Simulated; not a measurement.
# Cu8Ba2S6, PBE: a self-consistent calculation at fixed positions

Program: an electronic-structure code (development build), plane waves with its own PAW datasets. The cell is strained, with displaced atoms. It was generated, and needn't be a real material.

## Input

Lengths are in Å, energies in eV and positions fractional. Keys for the starting density, mixing and convergence are left out.

```yaml
crystal:
  lattice:
    - [4.095988, -0.023686, -0.017296]
    - [2.088451, -7.100385, -0.12647]
    - [0.044209, -0.176316, -10.71589]
  atoms:
    - { symbol: Cu, position: [0.10552, 0.780219, 0.461151] }
    - { symbol: Cu, position: [0.894748, 0.210559, 0.972458] }
    - { symbol: Cu, position: [0.884764, 0.213313, 0.532154] }
    - { symbol: Cu, position: [0.120656, 0.783963, 0.032755] }
    - { symbol: Ba, position: [0.254228, 0.511626, 0.747823] }
    - { symbol: Ba, position: [0.753623, 0.494858, 0.250049] }
    - { symbol: S, position: [0.086179, 0.859461, 0.252494] }
    - { symbol: S, position: [0.938709, 0.133949, 0.754489] }
    - { symbol: S, position: [0.656907, 0.697498, 0.551483] }
    - { symbol: S, position: [0.349882, 0.302767, 0.057381] }
    - { symbol: S, position: [0.346646, 0.304674, 0.439015] }
    - { symbol: S, position: [0.647879, 0.695824, 0.942307] }
    - { symbol: Cu, position: [0.49626, 0.000843, 0.630379] }
    - { symbol: Cu, position: [0.515603, 0.995713, 0.129459] }
    - { symbol: Cu, position: [0.482839, 0.997266, 0.370857] }
    - { symbol: Cu, position: [0.486396, 0.995628, 0.877449] }
kpoints:
  mp_grid: { grid: [5, 3, 2], shift: [0.5, 0.5, 0.0] }
magnetization:
  spin_polarized: false
scf:
  occupations: { method: fermi_dirac }
  lower_state_search: "off"
hamiltonian:
  pseudopotentials: { kind: paw }
  xc: pbe
basis:
  ecutwfc: 420
```

## Result

- Free energy: -70322.6898 eV per cell, -4395.1681 eV per atom (its zero depends on the PAW datasets)
- Energy extrapolated to zero smearing: -70322.6870 eV per cell
- Valence electrons: 208
- k-points at the start of the run: 16
- Spin: not polarised

Electrons near each atom are the smooth valence density's integral over a sphere (radii in Å: Cu 1.40, Ba 1.40, S 1.32). The spheres may overlap, only waves up to 11 Å⁻¹ are summed, and the values aren't ionic charges.

| Atom | Electrons |
|---|---|
| Cu 1 | 18.64 |
| Cu 2 | 18.53 |
| Cu 3 | 18.49 |
| Cu 4 | 18.50 |
| Ba 5 | 7.36 |
| Ba 6 | 7.38 |
| S 7 | 5.37 |
| S 8 | 5.33 |
| S 9 | 5.39 |
| S 10 | 5.39 |
| S 11 | 5.37 |
| S 12 | 5.43 |
| Cu 13 | 18.39 |
| Cu 14 | 18.47 |
| Cu 15 | 18.45 |
| Cu 16 | 18.51 |

Long-wave Fourier components of the smooth valence density, as its integral over the cell times exp(-iG·r), in electrons:

| h k l | d, Å | Re | Im |
|---|---|---|---|
| 0 0 1 | 10.711 | 0.80 | -2.14 |
| 0 1 0 | 7.085 | 71.6 | 1.94 |
| 0 1 1 | 6.001 | 16.0 | 0.10 |
| 0 1 -1 | 5.822 | -13.0 | 0.45 |
| 0 0 2 | 5.356 | 52.1 | 0.96 |
| 0 1 2 | 4.342 | 10.2 | -0.62 |
| 0 1 -2 | 4.206 | 14.9 | -0.96 |
| 1 1 0 | 3.946 | -14.2 | -2.91 |
| 1 0 0 | 3.923 | -17.1 | -2.84 |
| 1 1 1 | 3.724 | 6.72 | -1.21 |
| 1 0 -1 | 3.685 | 4.27 | -0.01 |
| 1 1 -1 | 3.683 | -5.53 | -1.03 |
| 1 0 1 | 3.682 | -5.92 | -0.76 |
| 0 0 3 | 3.570 | 3.33 | -1.90 |

This state isn't known to be the ground state.
